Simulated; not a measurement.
# Tl3Y3Be3, HSE06: a self-consistent calculation at fixed positions

Program: an electronic-structure code (development build), plane waves with its own PAW datasets. The cell is a known structure type with other elements put in, at an estimated volume. It was generated, and needn't be a real material.

## Input

Lengths are in Å, energies in eV and positions fractional. Keys for the starting density, mixing and convergence are left out.

```yaml
crystal:
  lattice:
    - [3.605188, 6.244368, 0.0]
    - [-3.605188, 6.244368, 0.0]
    - [0.0, 0.0, 4.417976]
  atoms:
    - { symbol: Tl, position: [0.3333, 0.3334, 0.5] }
    - { symbol: Tl, position: [0.6667, 0.6666, 0.5] }
    - { symbol: "Y", position: [0.5712, 0.4288, 0.0] }
    - { symbol: "Y", position: [0.4288, 0.0, 0.0] }
    - { symbol: "Y", position: [0.0, 0.5712, 0.0] }
    - { symbol: Tl, position: [0.0, 0.0, 0.0] }
    - { symbol: Be, position: [0.2442, 0.7558, 0.5] }
    - { symbol: Be, position: [0.7558, 0.0, 0.5] }
    - { symbol: Be, position: [0.0, 0.2442, 0.5] }
kpoints:
  mp_grid: { grid: [2, 2, 3], shift: [0, 0, 0] }
magnetization:
  spin_polarized: false
scf:
  occupations: { method: fermi_dirac }
hamiltonian:
  pseudopotentials: { kind: paw }
  xc: hse06
basis:
  ecutwfc: 420
```

## Result

The hybrid ran on the mesh above. Its free energy and density were then corrected to a 3×3×4 mesh, by adding the change that a PBE run showed between the two meshes.

- Free energy: -46175.6909 eV per cell, -5130.6323 eV per atom (its zero depends on the PAW datasets)
- Valence electrons: 78
- k-points at the start of the run: 6
- Spin: not polarised

Electrons near each atom are the smooth valence density's integral over a sphere (radii in Å: Tl 1.40, Y 1.40, Be 1.31). The spheres may overlap, only waves up to 11 Å⁻¹ are summed, and the values aren't ionic charges.

| Atom | Electrons |
|---|---|
| Tl 1 | 11.59 |
| Tl 2 | 11.59 |
| Y 3 | 8.80 |
| Y 4 | 8.80 |
| Y 5 | 8.80 |
| Tl 6 | 11.45 |
| Be 7 | 1.42 |
| Be 8 | 1.42 |
| Be 9 | 1.42 |

Long-wave Fourier components of the smooth valence density, as its integral over the cell times exp(-iG·r), in electrons:

| h k l | d, Å | Re | Im |
|---|---|---|---|
| 0 1 0 | 6.244 | -5.63 | 0.00 |
| 1 0 0 | 6.244 | -5.62 | 0.00 |
| 1 1 0 | 6.244 | -5.62 | 0.00 |
| 0 0 1 | 4.418 | 9.34 | 0.00 |
| 0 1 1 | 3.607 | 10.7 | 0.00 |
| 0 1 -1 | 3.607 | 10.7 | 0.00 |
| 1 0 1 | 3.607 | 10.7 | 0.00 |
| 1 0 -1 | 3.607 | 10.7 | 0.00 |
| 1 1 1 | 3.607 | 10.7 | 0.00 |
| 1 1 -1 | 3.607 | 10.7 | 0.00 |
| 1 2 0 | 3.605 | 16.8 | -8.73 |
| 1 -1 0 | 3.605 | 16.8 | -8.73 |
| 2 1 0 | 3.605 | 16.8 | 8.73 |
| 0 2 0 | 3.122 | 11.5 | 0.00 |

This state isn't known to be the ground state.
